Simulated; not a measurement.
# Fe2O2Cl2, PBE +U: a self-consistent calculation at fixed positions

Program: an electronic-structure code (development build), plane waves with its own PAW datasets. The cell is strained, with displaced atoms. It was generated, and needn't be a real material.

## Input

Lengths are in Å, energies in eV and positions fractional. Keys for the starting density, mixing and convergence are left out.

```yaml
crystal:
  lattice:
    - [3.705632, -0.023287, 0.047913]
    - [-0.049369, 7.993157, 0.070716]
    - [0.042163, 0.029354, 3.276104]
  atoms:
    - { symbol: Fe, position: [0.010981, 0.048491, 0.50004], spin: 3.03 }
    - { symbol: Fe, position: [0.547215, 0.890433, 0.01232], spin: -3.03 }
    - { symbol: O, position: [0.997317, 0.90462, 0.965961] }
    - { symbol: O, position: [0.516228, 0.061265, 0.520735] }
    - { symbol: Cl, position: [0.027736, 0.29481, 0.006536] }
    - { symbol: Cl, position: [0.475183, 0.682835, 0.495541] }
kpoints:
  mp_grid: { grid: [5, 3, 6], shift: [0.5, 0.5, 0.5] }
magnetization:
  spin_polarized: true
scf:
  occupations: { method: fermi_dirac, width: 0.0233 }
  lower_state_search: "off"
hamiltonian:
  pseudopotentials: { kind: paw }
  xc: pbe
  hubbard:
    projectors: all-electron-ortho-atomic
    sites: [{ species: Fe, l: d, u: 6.03, j: 0.94 }]
basis:
  ecutwfc: 420
```

## Result

- Free energy: -12249.4182 eV per cell, -2041.5697 eV per atom (its zero depends on the PAW datasets)
- Valence electrons: 58
- Spin: collinear
- Total spin moment of the cell: about 0.0 μB

Electrons near each atom are the smooth valence density's integral over a sphere (radii in Å: Fe 1.40, O 0.95, Cl 1.28). The spheres may overlap, only waves up to 11 Å⁻¹ are summed, and the values aren't ionic charges. The spin moments are the program's own, from other spheres that don't overlap.

| Atom | Electrons | Spin moment, μB |
|---|---|---|
| Fe 1 | 16.18 | 3.66 |
| Fe 2 | 16.39 | -3.44 |
| O 3 | 5.93 | -0.05 |
| O 4 | 5.79 | 0.00 |
| Cl 5 | 6.15 | 0.26 |
| Cl 6 | 6.27 | -0.21 |

Long-wave Fourier components of the smooth valence density, as its integral over the cell times exp(-iG·r), in electrons:

| h k l | d, Å | Re | Im |
|---|---|---|---|
| 0 1 0 | 7.992 | 31.5 | 5.71 |
| 0 2 0 | 3.996 | 11.1 | 5.42 |
| 1 0 0 | 3.704 | 0.48 | 1.94 |
| 1 -1 0 | 3.377 | 4.98 | 16.6 |
| 1 1 0 | 3.345 | 0.15 | -10.7 |
| 0 0 1 | 3.275 | -0.10 | 0.44 |
| 0 1 1 | 3.050 | -1.91 | 8.69 |
| 0 1 -1 | 3.011 | -2.27 | 7.17 |
| 1 -2 0 | 2.734 | 8.07 | 6.61 |
| 1 2 0 | 2.700 | 1.45 | -4.41 |
| 0 3 0 | 2.664 | 7.04 | 2.22 |
| 0 2 1 | 2.556 | -7.92 | 26.2 |
| 0 2 -1 | 2.511 | -8.45 | 24.4 |
| 1 0 1 | 2.486 | -6.61 | 4.27 |

This state isn't known to be the ground state.
